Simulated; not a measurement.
# SiH2, a composed functional: a self-consistent calculation at fixed positions

Program: an electronic-structure code (development build), plane waves with its own PAW datasets. The system is an isolated atom, molecule or cluster in a periodic box.

## Input

Lengths are in Å, energies in eV and positions fractional. Keys for the starting density, mixing and convergence are left out.

```yaml
crystal:
  lattice:
    - [11.162783, 0.0, 0.0]
    - [0.0, 11.374073, 0.0]
    - [0.0, 0.0, 10.175302]
  atoms:
    - { symbol: Si, position: [0.463348791, 0.530977131, 0.456244438], spin: 2.0 }
    - { symbol: H, position: [0.572039459, 0.567950182, 0.499687999] }
    - { symbol: H, position: [0.427960541, 0.432049818, 0.543755562] }
kpoints:
  mp_grid: { grid: [1, 1, 1], shift: [0, 0, 0] }
magnetization:
  spin_polarized: true
scf:
  occupations: { method: fermi_dirac }
hamiltonian:
  pseudopotentials: { kind: paw }
  xc: { preset: r2scan0, exx: 0.325 }
basis:
  ecutwfc: 500
```

## Result

- Free energy: -667.6437 eV per cell, -222.5479 eV per atom (its zero depends on the PAW datasets)
- Valence electrons: 6
- k-points at the start of the run: 1
- Spin: collinear, with every site's spin moment under 0.01 μB

Electrons near each atom are the smooth valence density's integral over a sphere (radii in Å: Si 1.40, H 0.66). The spheres may overlap, only waves up to 11 Å⁻¹ are summed, and the values aren't ionic charges.

| Atom | Electrons |
|---|---|
| Si 1 | 3.42 |
| H 2 | 0.81 |
| H 3 | 0.73 |

Long-wave Fourier components of the smooth valence density, as its integral over the cell times exp(-iG·r), in electrons:

| h k l | d, Å | Re | Im |
|---|---|---|---|
| 0 1 0 | 11.374 | -5.35 | 0.71 |
| 1 0 0 | 11.163 | -5.26 | -0.87 |
| 0 0 1 | 10.175 | -5.29 | -0.74 |
| 1 1 0 | 7.967 | 4.49 | 0.15 |
| 1 -1 0 | 7.967 | 4.90 | 1.39 |
| 0 1 1 | 7.584 | 5.08 | 0.04 |
| 0 1 -1 | 7.584 | 4.35 | -1.26 |
| 1 0 1 | 7.520 | 4.47 | 1.34 |
| 1 0 -1 | 7.520 | 4.82 | 0.06 |
| 1 1 1 | 6.273 | -4.09 | -0.77 |
| 1 1 -1 | 6.273 | -3.76 | 0.59 |
| 1 -1 1 | 6.273 | -3.89 | -1.61 |
| 1 -1 -1 | 6.273 | -4.83 | -0.71 |
| 0 2 0 | 5.687 | 3.75 | -1.07 |

This state isn't known to be the ground state.
